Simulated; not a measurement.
# Mn2W2O8, PBE: a self-consistent calculation at fixed positions

Program: an electronic-structure code (development build), plane waves with its own PAW datasets. The cell is strained, with displaced atoms. It was generated, and needn't be a real material.

## Input

Lengths are in Å, energies in eV and positions fractional. Keys for the starting density, mixing and convergence are left out.

```yaml
crystal:
  lattice:
    - [4.983948, -0.029604, -0.072908]
    - [-0.035328, 5.928809, -0.033765]
    - [-0.178088, -0.028672, 5.063608]
  atoms:
    - { symbol: Mn, position: [0.506212, 0.690909, 0.25405] }
    - { symbol: Mn, position: [0.496468, 0.310841, 0.750564] }
    - { symbol: W, position: [0.995121, 0.182778, 0.240032] }
    - { symbol: W, position: [0.003188, 0.811217, 0.756295] }
    - { symbol: O, position: [0.217435, 0.108675, 0.93892] }
    - { symbol: O, position: [0.782288, 0.119188, 0.564817] }
    - { symbol: O, position: [0.783962, 0.898776, 0.067854] }
    - { symbol: O, position: [0.212208, 0.905582, 0.449595] }
    - { symbol: O, position: [0.251923, 0.376516, 0.379588] }
    - { symbol: O, position: [0.752509, 0.374069, 0.105751] }
    - { symbol: O, position: [0.753219, 0.621202, 0.607576] }
    - { symbol: O, position: [0.250154, 0.615775, 0.881268] }
kpoints:
  mp_grid: { grid: [4, 3, 4], shift: [0.5, 0.5, 0.0] }
magnetization:
  spin_polarized: false
scf:
  occupations: { method: fermi_dirac }
  lower_state_search: "off"
hamiltonian:
  pseudopotentials: { kind: paw }
  xc: pbe
basis:
  ecutwfc: 420
```

## Result

- Free energy: -33104.1170 eV per cell, -2758.6764 eV per atom (its zero depends on the PAW datasets)
- Energy extrapolated to zero smearing: -33103.8455 eV per cell
- Valence electrons: 106
- k-points at the start of the run: 24
- Spin: not polarised

Electrons near each atom are the smooth valence density's integral over a sphere (radii in Å: Mn 1.40, W 1.40, O 0.95). The spheres may overlap, only waves up to 11 Å⁻¹ are summed, and the values aren't ionic charges.

| Atom | Electrons |
|---|---|
| Mn 1 | 14.01 |
| Mn 2 | 14.10 |
| W 3 | 13.26 |
| W 4 | 13.18 |
| O 5 | 5.69 |
| O 6 | 5.63 |
| O 7 | 5.69 |
| O 8 | 5.66 |
| O 9 | 5.70 |
| O 10 | 5.73 |
| O 11 | 5.72 |
| O 12 | 5.71 |

Long-wave Fourier components of the smooth valence density, as its integral over the cell times exp(-iG·r), in electrons:

| h k l | d, Å | Re | Im |
|---|---|---|---|
| 0 1 0 | 5.928 | 0.62 | -1.02 |
| 0 0 1 | 5.060 | 0.66 | 0.26 |
| 1 0 0 | 4.978 | 0.24 | 0.35 |
| 0 1 -1 | 3.871 | -0.54 | -0.11 |
| 1 -1 0 | 3.836 | 19.0 | -0.25 |
| 0 1 1 | 3.827 | 1.23 | -1.39 |
| 1 1 0 | 3.789 | 18.3 | -0.06 |
| 1 0 -1 | 3.641 | -0.43 | -0.01 |
| 1 0 1 | 3.463 | 2.36 | 0.08 |
| 1 -1 -1 | 3.103 | -31.7 | 1.84 |
| 1 1 -1 | 3.102 | 31.3 | 0.10 |
| 1 -1 1 | 3.012 | 32.4 | -0.37 |
| 1 1 1 | 2.969 | -31.3 | 1.31 |
| 0 2 0 | 2.964 | -19.8 | -0.59 |

This state isn't known to be the ground state.
